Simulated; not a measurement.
# Nd4PdP2, a composed functional: a self-consistent calculation at fixed positions

Program: an electronic-structure code (development build), plane waves with its own PAW datasets. The cell is a known structure type with other elements put in, at an estimated volume. It was generated, and needn't be a real material.

## Input

Lengths are in Å, energies in eV and positions fractional. Keys for the starting density, mixing and convergence are left out.

```yaml
crystal:
  lattice:
    - [5.225715, 0.0, 0.0]
    - [-2.612857, 4.525607, 0.0]
    - [0.0, -3.017068, 8.851085]
  atoms:
    - { symbol: Nd, position: [0.2075, 0.415, 0.6225] }
    - { symbol: Nd, position: [0.7925, 0.585, 0.3775] }
    - { symbol: Pd, position: [0.0, 0.0, 0.0] }
    - { symbol: P, position: [0.0933, 0.1866, 0.2799] }
    - { symbol: P, position: [0.9067, 0.8134, 0.7201] }
    - { symbol: Nd, position: [0.4019, 0.8038, 0.2057] }
    - { symbol: Nd, position: [0.5981, 0.1962, 0.7943] }
kpoints:
  mp_grid: { grid: [4, 4, 2], shift: [0.0, 0.0, 0.0] }
magnetization:
  spin_polarized: false
scf:
  occupations: { method: fermi_dirac }
  lower_state_search: "off"
hamiltonian:
  pseudopotentials: { kind: paw }
  xc: { exchange: { slater: 0.58, rpbe: 0.42 }, correlation: lda }
basis:
  ecutwfc: 420
```

## Result

- Free energy: -37436.7125 eV per cell, -5348.1018 eV per atom (its zero depends on the PAW datasets)
- Energy extrapolated to zero smearing: -37435.4511 eV per cell
- Valence electrons: 84
- k-points at the start of the run: 14
- Spin: not polarised

Electrons near each atom are the smooth valence density's integral over a sphere (radii in Å: Nd 1.40, Pd 1.40, P 1.39). The spheres may overlap, only waves up to 11 Å⁻¹ are summed, and the values aren't ionic charges.

| Atom | Electrons |
|---|---|
| Nd 1 | 11.59 |
| Nd 2 | 11.59 |
| Pd 3 | 17.19 |
| P 4 | 4.52 |
| P 5 | 4.52 |
| Nd 6 | 11.54 |
| Nd 7 | 11.54 |

Long-wave Fourier components of the smooth valence density, as its integral over the cell times exp(-iG·r), in electrons:

| h k l | d, Å | Re | Im |
|---|---|---|---|
| 0 0 1 | 8.851 | 4.18 | 0.00 |
| 0 1 -1 | 4.461 | 9.57 | 0.00 |
| 1 0 0 | 4.461 | 9.57 | 0.00 |
| 1 -1 0 | 4.461 | 9.57 | 0.00 |
| 0 0 2 | 4.426 | -6.77 | 0.00 |
| 0 1 0 | 4.284 | 7.15 | 0.00 |
| 1 0 -1 | 4.284 | 7.15 | 0.00 |
| 1 -1 1 | 4.284 | 7.15 | 0.00 |
| 0 1 -2 | 3.739 | 4.92 | 0.00 |
| 1 -1 -1 | 3.739 | 4.92 | 0.00 |
| 1 0 1 | 3.739 | 4.92 | 0.00 |
| 0 1 1 | 3.445 | 38.4 | 0.00 |
| 1 -1 2 | 3.445 | 38.4 | 0.00 |
| 1 0 -2 | 3.445 | 38.4 | 0.00 |

This state isn't known to be the ground state.
